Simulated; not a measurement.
# GaMn3N3H4K2, a composed functional: a self-consistent calculation at fixed positions

Program: an electronic-structure code (development build), plane waves with its own PAW datasets. The cell is a stack of two films. It was generated, and needn't be a real material.

## Input

Lengths are in Å, energies in eV and positions fractional. Keys for the starting density, mixing and convergence are left out.

```yaml
crystal:
  lattice:
    - [3.994868, 0.002762, -0.006077]
    - [0.004154, 6.072071, 0.019765]
    - [-0.012035, 0.026025, 7.96919]
  atoms:
    - { symbol: Ga, position: [0.495425, 0.619385, 0.256705] }
    - { symbol: Mn, position: [0.976186, 0.864604, 0.079525] }
    - { symbol: Mn, position: [0.009371, 0.365206, 0.092964] }
    - { symbol: Mn, position: [0.48384, 0.120884, 0.260284] }
    - { symbol: "N", position: [0.983599, 0.119001, 0.248486] }
    - { symbol: H, position: [0.201855, 0.51339, 0.825377] }
    - { symbol: H, position: [0.695591, 0.811469, 0.465151] }
    - { symbol: H, position: [0.116077, 0.795608, 0.471036] }
    - { symbol: H, position: [0.651962, 0.509193, 0.829277] }
    - { symbol: K, position: [0.439664, 0.939549, 0.781337] }
    - { symbol: K, position: [0.943988, 0.390992, 0.511781] }
    - { symbol: "N", position: [0.431796, 0.41215, 0.830618] }
    - { symbol: "N", position: [0.917901, 0.898468, 0.478663] }
kpoints:
  mp_grid: { grid: [5, 3, 3], shift: [0.5, 0.0, 0.5] }
magnetization:
  spin_polarized: false
scf:
  occupations: { method: gaussian, width: 0.0158 }
  lower_state_search: "off"
hamiltonian:
  pseudopotentials: { kind: paw }
  xc: { exchange: b88, correlation: lda }
basis:
  ecutwfc: 420
```

## Result

- Free energy: -19983.4862 eV per cell, -1537.1912 eV per atom (its zero depends on the PAW datasets)
- Energy extrapolated to zero smearing: -19983.4846 eV per cell
- Valence electrons: 95
- k-points at the start of the run: 23
- Spin: not polarised

Electrons near each atom are the smooth valence density's integral over a sphere (radii in Å: Ga 1.40, Mn 1.40, N 1.02, H 0.66, K 1.40). The spheres may overlap, only waves up to 11 Å⁻¹ are summed, and the values aren't ionic charges.

| Atom | Electrons |
|---|---|
| Ga 1 | 11.86 |
| Mn 2 | 14.20 |
| Mn 3 | 14.28 |
| Mn 4 | 14.49 |
| N 5 | 4.85 |
| H 6 | 0.85 |
| H 7 | 0.96 |
| H 8 | 1.00 |
| H 9 | 0.91 |
| K 10 | 7.87 |
| K 11 | 7.91 |
| N 12 | 5.03 |
| N 13 | 5.17 |

Long-wave Fourier components of the smooth valence density, as its integral over the cell times exp(-iG·r), in electrons:

| h k l | d, Å | Re | Im |
|---|---|---|---|
| 0 0 1 | 7.969 | 13.0 | -32.3 |
| 0 1 0 | 6.072 | 4.42 | -4.39 |
| 0 1 1 | 4.845 | -4.35 | -2.68 |
| 0 1 -1 | 4.815 | 4.55 | 3.37 |
| 1 0 0 | 3.995 | 5.56 | 0.24 |
| 0 0 2 | 3.985 | -12.5 | -11.2 |
| 1 0 -1 | 3.576 | 5.18 | -1.33 |
| 1 0 1 | 3.567 | 11.6 | -7.48 |
| 0 1 2 | 3.341 | -6.58 | 4.47 |
| 1 1 0 | 3.340 | -3.41 | -1.57 |
| 1 -1 0 | 3.335 | 1.10 | 3.43 |
| 0 1 -2 | 3.321 | -4.77 | 2.93 |
| 1 -1 -1 | 3.083 | 1.23 | 4.67 |
| 1 1 1 | 3.081 | 0.56 | 1.03 |

This state isn't known to be the ground state.
